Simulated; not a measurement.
# Mg2Ir2, r2SCAN: a self-consistent calculation at fixed positions

Program: an electronic-structure code (development build), plane waves with its own PAW datasets. The cell is a known structure type with other elements put in, at an estimated volume. It was generated, and needn't be a real material.

## Input

Lengths are in Å, energies in eV and positions fractional. Keys for the starting density, mixing and convergence are left out.

```yaml
crystal:
  lattice:
    - [3.481189, 0.0, 0.0]
    - [-1.740594, 3.014798, 0.0]
    - [0.0, 0.0, 4.852566]
  atoms:
    - { symbol: Mg, position: [0.3333, 0.6667, 0.25] }
    - { symbol: Mg, position: [0.6666, 0.3333, 0.75] }
    - { symbol: Ir, position: [0.0, 0.0, 0.0] }
    - { symbol: Ir, position: [0.0, 0.0, 0.5] }
kpoints:
  mp_grid: { grid: [6, 6, 4], shift: [0.0, 0.0, 0.5] }
magnetization:
  spin_polarized: false
scf:
  occupations: { method: fermi_dirac, width: 0.0576 }
  lower_state_search: "off"
hamiltonian:
  pseudopotentials: { kind: paw }
  xc: r2scan
basis:
  ecutwfc: 500
```

## Result

- Free energy: -27745.2818 eV per cell, -6936.3205 eV per atom (its zero depends on the PAW datasets)
- Energy extrapolated to zero smearing: -27745.2683 eV per cell
- Valence electrons: 54
- k-points at the start of the run: 26
- Spin: not polarised

Electrons near each atom are the smooth valence density's integral over a sphere (radii in Å: Mg 1.40, Ir 1.40). The spheres may overlap, only waves up to 11 Å⁻¹ are summed, and the values aren't ionic charges.

| Atom | Electrons |
|---|---|
| Mg 1 | 10.55 |
| Mg 2 | 10.55 |
| Ir 3 | 16.80 |
| Ir 4 | 16.80 |

Long-wave Fourier components of the smooth valence density, as its integral over the cell times exp(-iG·r), in electrons:

| h k l | d, Å | Re | Im |
|---|---|---|---|
| 1 0 0 | 3.015 | 13.0 | 0.00 |
| 1 -1 0 | 3.015 | 13.0 | 0.00 |
| 0 1 0 | 3.015 | 13.0 | 0.00 |
| 1 0 1 | 2.561 | -11.4 | 0.00 |
| 1 0 -1 | 2.561 | 11.4 | 0.00 |
| 1 -1 1 | 2.561 | 11.4 | 0.00 |
| 1 -1 -1 | 2.561 | -11.4 | 0.00 |
| 0 1 1 | 2.561 | 11.4 | 0.00 |
| 0 1 -1 | 2.561 | -11.4 | 0.00 |
| 0 0 2 | 2.426 | 2.94 | 0.00 |
| 1 0 2 | 1.890 | 15.8 | 0.00 |
| 1 0 -2 | 1.890 | 15.8 | 0.00 |
| 1 -1 2 | 1.890 | 15.8 | 0.00 |
| 1 -1 -2 | 1.890 | 15.8 | 0.00 |

This state isn't known to be the ground state.
